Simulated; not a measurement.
# Os2LuB2, r2SCAN: a self-consistent calculation at fixed positions

Program: an electronic-structure code (development build), plane waves with its own PAW datasets. The cell is a known structure type with other elements put in, then strained and with its atoms displaced. It was generated, and needn't be a real material.

## Input

Lengths are in Å, energies in eV and positions fractional. Keys for the starting density, mixing and convergence are left out.

```yaml
crystal:
  lattice:
    - [0.001304, 3.826126, -0.00667]
    - [3.872296, 0.001304, 0.002913]
    - [1.933415, 1.921465, -4.472972]
  atoms:
    - { symbol: Os, position: [0.774191, 0.201543, 0.506894] }
    - { symbol: Os, position: [0.173342, 0.658366, 0.59781] }
    - { symbol: Lu, position: [0.966713, 0.018704, 0.026507] }
    - { symbol: B, position: [0.327619, 0.379272, 0.264416] }
    - { symbol: B, position: [0.608081, 0.705257, 0.728983] }
kpoints:
  mp_grid: { grid: [5, 5, 4], shift: [0.0, 0.5, 0.5] }
magnetization:
  spin_polarized: false
scf:
  occupations: { method: fermi_dirac }
  lower_state_search: "off"
hamiltonian:
  pseudopotentials: { kind: paw }
  xc: r2scan
basis:
  ecutwfc: 500
```

## Result

- Free energy: -37851.1321 eV per cell, -7570.2264 eV per atom (its zero depends on the PAW datasets)
- Energy extrapolated to zero smearing: -37851.0827 eV per cell
- Valence electrons: 63
- k-points at the start of the run: 50
- Spin: not polarised

Electrons near each atom are the smooth valence density's integral over a sphere (radii in Å: Os 1.40, Lu 1.40, B 1.15). The spheres may overlap, only waves up to 11 Å⁻¹ are summed, and the values aren't ionic charges.

| Atom | Electrons |
|---|---|
| Os 1 | 15.68 |
| Os 2 | 15.49 |
| Lu 3 | 23.15 |
| B 4 | 2.92 |
| B 5 | 3.74 |

Long-wave Fourier components of the smooth valence density, as its integral over the cell times exp(-iG·r), in electrons:

| h k l | d, Å | Re | Im |
|---|---|---|---|
| 0 0 1 | 4.471 | -2.46 | 4.25 |
| 0 1 0 | 3.555 | 14.4 | -2.98 |
| 0 1 1 | 3.551 | 12.2 | -5.02 |
| 1 0 1 | 3.522 | 15.8 | 0.37 |
| 1 0 0 | 3.513 | 22.8 | 4.56 |
| 1 1 1 | 2.723 | 2.88 | -5.81 |
| 1 -1 0 | 2.721 | 1.86 | 10.8 |
| 0 1 -1 | 2.364 | 20.0 | 4.16 |
| 0 1 2 | 2.360 | 19.9 | -7.83 |
| 1 0 2 | 2.355 | 12.9 | 0.11 |
| 1 0 -1 | 2.347 | 8.25 | 2.04 |
| 1 -1 1 | 2.328 | 24.6 | -5.45 |
| 1 1 2 | 2.327 | 27.3 | -4.06 |
| 1 1 0 | 2.324 | 23.5 | 8.03 |

This state isn't known to be the ground state.
